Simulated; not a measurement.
# PtC2, HSE06 with spin-orbit coupling: a self-consistent calculation at fixed positions

Program: an electronic-structure code (development build), plane waves with its own PAW datasets. The cell is a known structure type with other elements put in, at an estimated volume. It was generated, and needn't be a real material.

## Input

Lengths are in Å, energies in eV and positions fractional. Keys for the starting density, mixing and convergence are left out.

```yaml
crystal:
  lattice:
    - [0.0, 2.498056, 2.498056]
    - [2.498056, 0.0, 2.498056]
    - [2.498056, 2.498056, 0.0]
  atoms:
    - { symbol: Pt, position: [0.0, 0.0, 0.0] }
    - { symbol: C, position: [0.25, 0.25, 0.25] }
    - { symbol: C, position: [0.75, 0.75, 0.75] }
kpoints:
  mp_grid: { grid: [4, 4, 4], shift: [0, 0, 0] }
magnetization:
  noncollinear: true
  spin_orbit: true
scf:
  occupations: { method: methfessel_paxton, width: 0.0857 }
hamiltonian:
  pseudopotentials: { kind: paw_fr }
  xc: hse06
basis:
  ecutwfc: 420
```

## Result

The hybrid ran on the mesh above. Its free energy and density were then corrected to a 6×6×6 mesh, by adding the change that a PBE run showed between the two meshes.

- Free energy: -13032.3342 eV per cell, -4344.1114 eV per atom (its zero depends on the PAW datasets)
- Valence electrons: 26
- k-points at the start of the run: 8
- Spin: spinor wavefunctions, with every site's spin moment under 0.01 μB

Electrons near each atom are the smooth valence density's integral over a sphere (radii in Å: Pt 1.40, C 1.06). The spheres may overlap, only waves up to 11 Å⁻¹ are summed, and the values aren't ionic charges.

| Atom | Electrons |
|---|---|
| Pt 1 | 17.59 |
| C 2 | 3.62 |
| C 3 | 3.62 |

Long-wave Fourier components of the smooth valence density, as its integral over the cell times exp(-iG·r), in electrons:

| h k l | d, Å | Re | Im |
|---|---|---|---|
| 0 1 0 | 2.885 | 10.3 | 0.00 |
| 1 0 0 | 2.885 | 10.3 | 0.00 |
| 0 0 1 | 2.885 | 10.3 | 0.00 |
| 1 1 1 | 2.885 | 10.3 | 0.00 |
| 0 1 1 | 2.498 | 5.31 | 0.00 |
| 1 0 1 | 2.498 | 5.31 | 0.00 |
| 1 1 0 | 2.498 | 5.31 | 0.00 |
| 1 -1 0 | 1.766 | 6.47 | 0.00 |
| 0 1 -1 | 1.766 | 6.47 | 0.00 |
| 1 0 -1 | 1.766 | 6.47 | 0.00 |
| 1 2 1 | 1.766 | 6.47 | 0.00 |
| 2 1 1 | 1.766 | 6.47 | 0.00 |
| 1 1 2 | 1.766 | 6.47 | 0.00 |
| 0 2 1 | 1.506 | 3.29 | 0.00 |

This state isn't known to be the ground state.
